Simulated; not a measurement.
# BaSm2MnO5, r2SCAN +U: a self-consistent calculation at fixed positions

Program: an electronic-structure code (development build), plane waves with its own PAW datasets. The cell is a known structure type with other elements put in, at an estimated volume. It was generated, and needn't be a real material.

## Input

Lengths are in Å, energies in eV and positions fractional. Keys for the starting density, mixing and convergence are left out.

```yaml
crystal:
  lattice:
    - [0.0, 5.885378, 0.0]
    - [3.776692, 0.0, 0.0]
    - [1.888346, 2.942689, -5.834031]
  atoms:
    - { symbol: Ba, position: [0.0, 0.0, 0.0] }
    - { symbol: Sm, position: [0.7033, 0.2033, 0.5934] }
    - { symbol: Sm, position: [0.2967, 0.7967, 0.4066] }
    - { symbol: Mn, position: [0.5, 0.5, 0.0] }
    - { symbol: O, position: [0.5, 0.0, 0.0] }
    - { symbol: O, position: [0.11, 0.353, 0.294] }
    - { symbol: O, position: [0.596, 0.353, 0.294] }
    - { symbol: O, position: [0.89, 0.647, 0.706] }
    - { symbol: O, position: [0.404, 0.647, 0.706] }
kpoints:
  mp_grid: { grid: [4, 5, 3], shift: [0.5, 0.0, 0.5] }
magnetization:
  spin_polarized: true
scf:
  occupations: { method: fermi_dirac, width: 0.0771 }
hamiltonian:
  pseudopotentials: { kind: paw }
  xc: r2scan
  hubbard:
    projectors: all-electron-ortho-atomic
    sites:
      - { species: Mn, l: d, u: 4.34, j: 0.51 }
      - { species: Sm, l: f, u: 4.88, j: 0.5 }
    double_counting: amf
basis:
  ecutwfc: 500
```

## Result

- Free energy: -29255.0682 eV per cell, -3250.5631 eV per atom (its zero depends on the PAW datasets)
- Energy extrapolated to zero smearing: -29255.0680 eV per cell
- Valence electrons: 87
- k-points at the start of the run: 30 (the crystal's symmetry wasn't imposed)
- Spin: collinear
- Total spin moment of the cell: about 1.0 μB

Electrons near each atom are the smooth valence density's integral over a sphere (radii in Å: Ba 1.40, Sm 1.40, Mn 1.40, O 0.95). The spheres may overlap, only waves up to 11 Å⁻¹ are summed, and the values aren't ionic charges. The spin moments are the program's own, from other spheres that don't overlap.

| Atom | Electrons | Spin moment, μB |
|---|---|---|
| Ba 1 | 7.35 | 0.00 |
| Sm 2 | 13.72 | 0.95 |
| Sm 3 | 13.72 | 0.95 |
| Mn 4 | 14.91 | -0.76 |
| O 5 | 5.88 | -0.03 |
| O 6 | 5.71 | 0.00 |
| O 7 | 5.71 | 0.00 |
| O 8 | 5.71 | 0.00 |
| O 9 | 5.71 | 0.00 |

Long-wave Fourier components of the smooth valence density, as its integral over the cell times exp(-iG·r), in electrons:

| h k l | d, Å | Re | Im |
|---|---|---|---|
| 0 0 1 | 5.834 | -1.80 | 0.00 |
| 1 0 0 | 5.255 | -19.8 | 0.00 |
| 1 0 1 | 5.255 | -19.8 | 0.00 |
| 0 1 0 | 3.593 | -8.17 | 0.00 |
| 0 1 1 | 3.593 | -8.17 | 0.00 |
| 1 0 -1 | 3.245 | 3.43 | 0.00 |
| 1 0 2 | 3.245 | 3.45 | 0.00 |
| 1 1 1 | 3.179 | -7.80 | 0.00 |
| 1 -1 0 | 3.179 | -7.77 | 0.00 |
| 2 0 1 | 2.943 | 16.9 | 0.00 |
| 0 0 2 | 2.917 | 9.07 | 0.00 |
| 1 1 0 | 2.791 | 21.7 | 0.00 |
| 1 1 2 | 2.791 | 21.7 | 0.00 |
| 1 -1 1 | 2.791 | 21.8 | 0.00 |

This state isn't known to be the ground state. An open f shell has many self-consistent states, and a run often ends in a higher one.
